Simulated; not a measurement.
# Sr2MoMgO6, r2SCAN: a self-consistent calculation at fixed positions

Program: an electronic-structure code (development build), plane waves with its own PAW datasets. The cell is strained, with displaced atoms. It was generated, and needn't be a real material.

## Input

Lengths are in Å, energies in eV and positions fractional. Keys for the starting density, mixing and convergence are left out.

```yaml
crystal:
  lattice:
    - [0.014593, 5.600312, 0.013403]
    - [5.746027, 0.016096, 0.115972]
    - [2.798511, 2.797118, -3.85341]
  atoms:
    - { symbol: Sr, position: [0.301297, 0.773583, 0.428492] }
    - { symbol: Sr, position: [0.756005, 0.248948, 0.51351] }
    - { symbol: Mo, position: [0.996381, 0.009416, 0.988082] }
    - { symbol: Mg, position: [0.503122, 0.520004, 0.966123] }
    - { symbol: O, position: [0.244236, 0.253475, 0.454521] }
    - { symbol: O, position: [0.737173, 0.774274, 0.49418] }
    - { symbol: O, position: [0.201856, 0.259975, 0.044436] }
    - { symbol: O, position: [0.770553, 0.739943, 0.968459] }
    - { symbol: O, position: [0.284025, 0.795514, 0.990084] }
    - { symbol: O, position: [0.742069, 0.251938, 0.968078] }
kpoints:
  mp_grid: { grid: [4, 4, 5], shift: [0.0, 0.0, 0.5] }
magnetization:
  spin_polarized: true
  magnetic_field: 5.59
scf:
  occupations: { method: fermi_dirac, width: 0.0102 }
hamiltonian:
  pseudopotentials: { kind: paw }
  xc: r2scan
basis:
  ecutwfc: 500
```

## Result

- Free energy: -17426.6477 eV per cell, -1742.6648 eV per atom (its zero depends on the PAW datasets)
- Energy extrapolated to zero smearing: -17426.6477 eV per cell
- Valence electrons: 80
- k-points at the start of the run: 42
- Spin: collinear, with every site's spin moment under 0.01 μB

Electrons near each atom are the smooth valence density's integral over a sphere (radii in Å: Sr 1.40, Mo 1.40, Mg 1.40, O 0.95). The spheres may overlap, only waves up to 11 Å⁻¹ are summed, and the values aren't ionic charges.

| Atom | Electrons |
|---|---|
| Sr 1 | 8.06 |
| Sr 2 | 8.06 |
| Mo 3 | 12.83 |
| Mg 4 | 10.50 |
| O 5 | 5.69 |
| O 6 | 5.75 |
| O 7 | 5.69 |
| O 8 | 5.68 |
| O 9 | 5.73 |
| O 10 | 5.72 |

Long-wave Fourier components of the smooth valence density, as its integral over the cell times exp(-iG·r), in electrons:

| h k l | d, Å | Re | Im |
|---|---|---|---|
| 0 1 0 | 4.724 | 4.64 | 0.05 |
| 1 0 0 | 4.566 | 0.67 | 1.02 |
| 1 0 1 | 4.544 | -3.19 | -0.94 |
| 0 1 1 | 4.543 | 1.39 | -0.30 |
| 1 1 1 | 4.020 | 14.7 | 1.64 |
| 1 -1 0 | 3.999 | 15.0 | 4.65 |
| 0 0 1 | 3.916 | 15.7 | -0.47 |
| 0 2 1 | 2.871 | 14.9 | 1.37 |
| 1 1 0 | 2.851 | 13.0 | -5.83 |
| 1 -1 1 | 2.833 | 13.8 | -0.07 |
| 2 0 1 | 2.800 | 13.7 | 2.03 |
| 1 -1 -1 | 2.763 | 11.7 | -1.33 |
| 1 1 2 | 2.761 | 13.1 | 1.39 |
| 1 2 1 | 2.462 | 5.59 | -0.43 |

This state isn't known to be the ground state.
